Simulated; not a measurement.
# Li4Al6Zr2, PBE: a self-consistent calculation at fixed positions

Program: an electronic-structure code (development build), plane waves with its own PAW datasets. The cell is disordered. It was generated, and needn't be a real material.

## Input

Lengths are in Å, energies in eV and positions fractional. Keys for the starting density, mixing and convergence are left out.

```yaml
crystal:
  lattice:
    - [6.077438, -0.123342, 0.523295]
    - [-1.089874, 5.136794, -0.903903]
    - [1.476238, 0.819688, 5.82638]
  atoms:
    - { symbol: Li, position: [0.189131, 0.897664, 0.066487] }
    - { symbol: Li, position: [0.743545, 0.676402, 0.827625] }
    - { symbol: Al, position: [0.520435, 0.859929, 0.176982] }
    - { symbol: Al, position: [0.259024, 0.123712, 0.47297] }
    - { symbol: Zr, position: [0.809266, 0.943105, 0.43832] }
    - { symbol: Zr, position: [0.051815, 0.504135, 0.386168] }
    - { symbol: Al, position: [0.282396, 0.77245, 0.66731] }
    - { symbol: Al, position: [0.530445, 0.477474, 0.566226] }
    - { symbol: Al, position: [0.603792, 0.206992, 0.80643] }
    - { symbol: Al, position: [0.273602, 0.396025, 0.94472] }
    - { symbol: Li, position: [0.860897, 0.201712, 0.030884] }
    - { symbol: Li, position: [0.52949, 0.414843, 0.175127] }
kpoints:
  mp_grid: { grid: [3, 4, 3], shift: [0.5, 0.5, 0.5] }
magnetization:
  spin_polarized: false
scf:
  occupations: { method: fermi_dirac }
  lower_state_search: "off"
hamiltonian:
  pseudopotentials: { kind: paw }
  xc: pbe
basis:
  ecutwfc: 420
```

## Result

- Free energy: -12406.4008 eV per cell, -1033.8667 eV per atom (its zero depends on the PAW datasets)
- Energy extrapolated to zero smearing: -12406.2950 eV per cell
- Valence electrons: 54
- k-points at the start of the run: 18
- Spin: not polarised

Electrons near each atom are the smooth valence density's integral over a sphere (radii in Å: Li 1.40, Al 1.40, Zr 1.40). The spheres may overlap, only waves up to 11 Å⁻¹ are summed, and the values aren't ionic charges.

| Atom | Electrons |
|---|---|
| Li 1 | 3.19 |
| Li 2 | 3.15 |
| Al 3 | 2.32 |
| Al 4 | 2.45 |
| Zr 5 | 10.29 |
| Zr 6 | 10.22 |
| Al 7 | 2.42 |
| Al 8 | 2.78 |
| Al 9 | 2.53 |
| Al 10 | 2.48 |
| Li 11 | 3.12 |
| Li 12 | 3.46 |

Long-wave Fourier components of the smooth valence density, as its integral over the cell times exp(-iG·r), in electrons:

| h k l | d, Å | Re | Im |
|---|---|---|---|
| 0 0 1 | 5.743 | -10.4 | -8.67 |
| 1 0 0 | 5.630 | 6.33 | 4.53 |
| 0 1 0 | 5.175 | -1.22 | 2.36 |
| 1 0 1 | 4.848 | -8.06 | -9.62 |
| 1 -1 0 | 4.323 | -0.33 | 5.83 |
| 1 -1 1 | 3.950 | 3.74 | -3.19 |
| 0 1 -1 | 3.857 | 0.18 | -4.51 |
| 0 1 1 | 3.832 | -0.66 | -2.23 |
| 1 0 -1 | 3.509 | -5.55 | 1.77 |
| 1 1 0 | 3.445 | -2.27 | 7.26 |
| 1 1 1 | 3.233 | 10.5 | -6.79 |
| 1 -1 -1 | 3.107 | -2.61 | -8.17 |
| 1 0 2 | 2.959 | 1.35 | 9.61 |
| 2 0 1 | 2.913 | -2.38 | -5.04 |

This state isn't known to be the ground state.
